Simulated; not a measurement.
# O8H4P2Cs2, r2SCAN: a self-consistent calculation at fixed positions

Program: an electronic-structure code (development build), plane waves with its own PAW datasets. The cell is a slab in vacuum. It was generated, and needn't be a real material.

## Input

Lengths are in Å, energies in eV and positions fractional. Keys for the starting density, mixing and convergence are left out.

```yaml
crystal:
  lattice:
    - [4.964091, 0.0, 0.0]
    - [0.003595, 6.499079, 0.0]
    - [0.0, 0.0, 23.02332858]
  atoms:
    - { symbol: O, position: [0.573542, 0.75627, 0.60877143] }
    - { symbol: O, position: [0.931155, 0.240444, 0.39262701] }
    - { symbol: H, position: [0.222154, 0.751899, 0.61361377] }
    - { symbol: H, position: [0.271994, 0.246493, 0.37852034] }
    - { symbol: P, position: [0.83997, 0.750654, 0.5788842] }
    - { symbol: P, position: [0.662905, 0.253604, 0.4189261] }
    - { symbol: O, position: [0.062569, 0.758025, 0.63080925] }
    - { symbol: O, position: [0.446051, 0.257975, 0.36919075] }
    - { symbol: H, position: [0.744118, 0.509657, 0.4959393] }
    - { symbol: H, position: [0.740406, 0.00205, 0.4934357] }
    - { symbol: O, position: [0.889361, 0.553929, 0.54159196] }
    - { symbol: O, position: [0.608184, 0.048139, 0.4541399] }
    - { symbol: O, position: [0.607232, 0.456597, 0.45963408] }
    - { symbol: O, position: [0.906457, 0.95128, 0.54024572] }
    - { symbol: Cs, position: [0.358459, 0.25891, 0.58454597] }
    - { symbol: Cs, position: [0.145854, 0.734717, 0.41225397] }
kpoints:
  mp_grid: { grid: [4, 3, 1], shift: [0.5, 0.5, 0.0] }
magnetization:
  spin_polarized: false
scf:
  occupations: { method: fermi_dirac }
  lower_state_search: "off"
hamiltonian:
  pseudopotentials: { kind: paw }
  xc: r2scan
efield:
  axis: 3
  dipole_correction: true
basis:
  ecutwfc: 500
```

## Result

- Free energy: -17511.2936 eV per cell, -1094.4558 eV per atom (its zero depends on the PAW datasets)
- Energy extrapolated to zero smearing: -17511.2936 eV per cell
- Valence electrons: 80
- k-points at the start of the run: 6
- Spin: not polarised

Electrons near each atom are the smooth valence density's integral over a sphere (radii in Å: O 0.95, H 0.66, P 1.39, Cs 1.40). The spheres may overlap, only waves up to 11 Å⁻¹ are summed, and the values aren't ionic charges.

| Atom | Electrons |
|---|---|
| O 1 | 5.93 |
| O 2 | 5.96 |
| H 3 | 1.30 |
| H 4 | 1.26 |
| P 5 | 9.14 |
| P 6 | 9.26 |
| O 7 | 6.07 |
| O 8 | 6.12 |
| H 9 | 0.82 |
| H 10 | 0.73 |
| O 11 | 5.92 |
| O 12 | 5.94 |
| O 13 | 5.90 |
| O 14 | 5.84 |
| Cs 15 | 6.67 |
| Cs 16 | 6.67 |

Long-wave Fourier components of the smooth valence density, as its integral over the cell times exp(-iG·r), in electrons:

| h k l | d, Å | Re | Im |
|---|---|---|---|
| 0 0 1 | 23.023 | -67.6 | -0.36 |
| 0 0 2 | 11.512 | 36.7 | 0.51 |
| 0 0 3 | 7.674 | -2.49 | -0.38 |
| 0 1 0 | 6.499 | -0.43 | 0.49 |
| 0 1 1 | 6.255 | -14.9 | -0.09 |
| 0 1 -1 | 6.255 | 15.8 | -0.76 |
| 0 0 4 | 5.756 | -20.4 | 0.05 |
| 0 1 2 | 5.659 | 21.6 | -0.14 |
| 0 1 -2 | 5.659 | -22.6 | 0.65 |
| 1 0 0 | 4.964 | 0.15 | 10.6 |
| 0 1 3 | 4.960 | -16.7 | 0.02 |
| 0 1 -3 | 4.960 | 17.7 | -0.23 |
| 1 0 1 | 4.853 | 0.01 | -7.46 |
| 1 0 -1 | 4.853 | -0.40 | -15.1 |

This state isn't known to be the ground state.
